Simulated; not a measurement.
# I2Al4La4, r2SCAN0: a self-consistent calculation at fixed positions

Program: an electronic-structure code (development build), plane waves with its own PAW datasets. The cell is a crystal's, with a point defect. It was generated, and needn't be a real material.

## Input

Lengths are in Å, energies in eV and positions fractional. Keys for the starting density, mixing and convergence are left out.

```yaml
crystal:
  lattice:
    - [4.472792, -0.001177, 0.071436]
    - [-2.237415, 3.825024, -0.057799]
    - [0.287669, -0.102675, 18.291646]
  atoms:
    - { symbol: I, position: [0.687434, 0.32596, 0.968891] }
    - { symbol: Al, position: [0.332856, 0.721365, 0.515804] }
    - { symbol: Al, position: [0.616603, 0.241053, 0.491689] }
    - { symbol: Al, position: [0.414719, 0.670624, 0.003612] }
    - { symbol: Al, position: [0.344779, 0.692027, 0.260028] }
    - { symbol: I, position: [0.721582, 0.355074, 0.74626] }
    - { symbol: La, position: [0.931715, 0.947278, 0.129481] }
    - { symbol: La, position: [0.030325, 0.007324, 0.619693] }
    - { symbol: La, position: [0.9692, 0.964193, 0.387105] }
    - { symbol: La, position: [0.976303, 0.97808, 0.877451] }
kpoints:
  mp_grid: { grid: [3, 3, 1], shift: [0, 0, 0] }
magnetization:
  spin_polarized: false
scf:
  occupations: { method: fermi_dirac, width: 0.0122 }
hamiltonian:
  pseudopotentials: { kind: paw }
  xc: r2scan0
basis:
  ecutwfc: 500
```

## Result

The hybrid ran on the mesh above. Its free energy and density were then corrected to a 5×5×1 mesh, by adding the change that an r2SCAN run showed between the two meshes.

- Free energy: -42276.5605 eV per cell, -4227.6560 eV per atom (its zero depends on the PAW datasets)
- Valence electrons: 90
- k-points at the start of the run: 5
- Spin: not polarised

Electrons near each atom are the smooth valence density's integral over a sphere (radii in Å: I 1.40, Al 1.40, La 1.40). The spheres may overlap, only waves up to 11 Å⁻¹ are summed, and the values aren't ionic charges.

| Atom | Electrons |
|---|---|
| I 1 | 15.36 |
| Al 2 | 2.34 |
| Al 3 | 2.36 |
| Al 4 | 2.30 |
| Al 5 | 1.73 |
| I 6 | 15.15 |
| La 7 | 8.07 |
| La 8 | 8.14 |
| La 9 | 8.09 |
| La 10 | 8.26 |

Long-wave Fourier components of the smooth valence density, as the integral over the cell of the density times exp(-iG·r), in electrons:

| h k l | d, Å | Re | Im |
|---|---|---|---|
| 0 0 1 | 18.284 | 12.0 | 17.1 |
| 0 0 2 | 9.142 | 5.86 | 5.20 |
| 0 0 3 | 6.095 | 9.29 | -3.95 |
| 0 0 4 | 4.571 | 2.03 | 12.2 |
| 1 -1 0 | 3.860 | 4.01 | -16.4 |
| 1 0 0 | 3.860 | 11.7 | 24.5 |
| 0 1 0 | 3.824 | 7.78 | -14.5 |
| 1 -1 1 | 3.803 | 6.25 | -15.3 |
| 1 0 1 | 3.793 | -16.8 | 10.3 |
| 1 0 -1 | 3.760 | 7.55 | 14.3 |
| 1 -1 -1 | 3.752 | -18.1 | 2.56 |
| 0 1 -1 | 3.752 | -20.2 | -0.34 |
| 0 1 1 | 3.735 | 7.77 | -15.8 |
| 0 0 5 | 3.657 | 6.04 | 20.4 |

This state isn't known to be the ground state.
